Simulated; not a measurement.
# TmRh3B, r2SCAN: a self-consistent calculation at fixed positions

Program: an electronic-structure code (development build), plane waves with its own PAW datasets. The cell is a known structure type with other elements put in, at an estimated volume. It was generated, and needn't be a real material.

## Input

Lengths are in Å, energies in eV and positions fractional. Keys for the starting density, mixing and convergence are left out.

```yaml
crystal:
  lattice:
    - [4.020529, 0.0, 0.0]
    - [0.0, 4.020529, 0.0]
    - [0.0, 0.0, 4.020529]
  atoms:
    - { symbol: Tm, position: [0.0, 0.0, 0.0] }
    - { symbol: Rh, position: [0.0, 0.5, 0.5] }
    - { symbol: Rh, position: [0.5, 0.0, 0.5] }
    - { symbol: Rh, position: [0.5, 0.5, 0.0] }
    - { symbol: B, position: [0.5, 0.5, 0.5] }
kpoints:
  mp_grid: { grid: [5, 5, 5], shift: [0.5, 0.5, 0.5] }
magnetization:
  spin_polarized: false
scf:
  occupations: { method: fermi_dirac, width: 0.1104 }
  lower_state_search: standard
hamiltonian:
  pseudopotentials: { kind: paw }
  xc: r2scan
basis:
  ecutwfc: 500
```

## Result

- Free energy: -32327.2713 eV per cell, -6465.4543 eV per atom (its zero depends on the PAW datasets)
- Valence electrons: 77
- Spin: not polarised

Electrons near each atom are the smooth valence density's integral over a sphere (radii in Å: Tm 1.40, Rh 1.40, B 1.15). The spheres may overlap, only waves up to 11 Å⁻¹ are summed, and the values aren't ionic charges.

| Atom | Electrons |
|---|---|
| Tm 1 | 21.10 |
| Rh 2 | 16.75 |
| Rh 3 | 16.75 |
| Rh 4 | 16.75 |
| B 5 | 3.95 |

Long-wave Fourier components of the smooth valence density, as its integral over the cell times exp(-iG·r), in electrons:

| h k l | d, Å | Re | Im |
|---|---|---|---|
| 0 0 1 | 4.021 | 3.24 | 0.00 |
| 0 1 0 | 4.021 | 3.24 | 0.00 |
| 1 0 0 | 4.021 | 3.24 | 0.00 |
| 0 1 1 | 2.843 | 6.24 | 0.00 |
| 0 1 -1 | 2.843 | 6.24 | 0.00 |
| 1 0 1 | 2.843 | 6.24 | 0.00 |
| 1 0 -1 | 2.843 | 6.24 | 0.00 |
| 1 1 0 | 2.843 | 6.24 | 0.00 |
| 1 -1 0 | 2.843 | 6.24 | 0.00 |
| 1 1 1 | 2.321 | 36.9 | 0.00 |
| 1 1 -1 | 2.321 | 36.9 | 0.00 |
| 1 -1 1 | 2.321 | 36.9 | 0.00 |
| 1 -1 -1 | 2.321 | 36.9 | 0.00 |
| 0 0 2 | 2.010 | 32.2 | 0.00 |

This state isn't known to be the ground state.
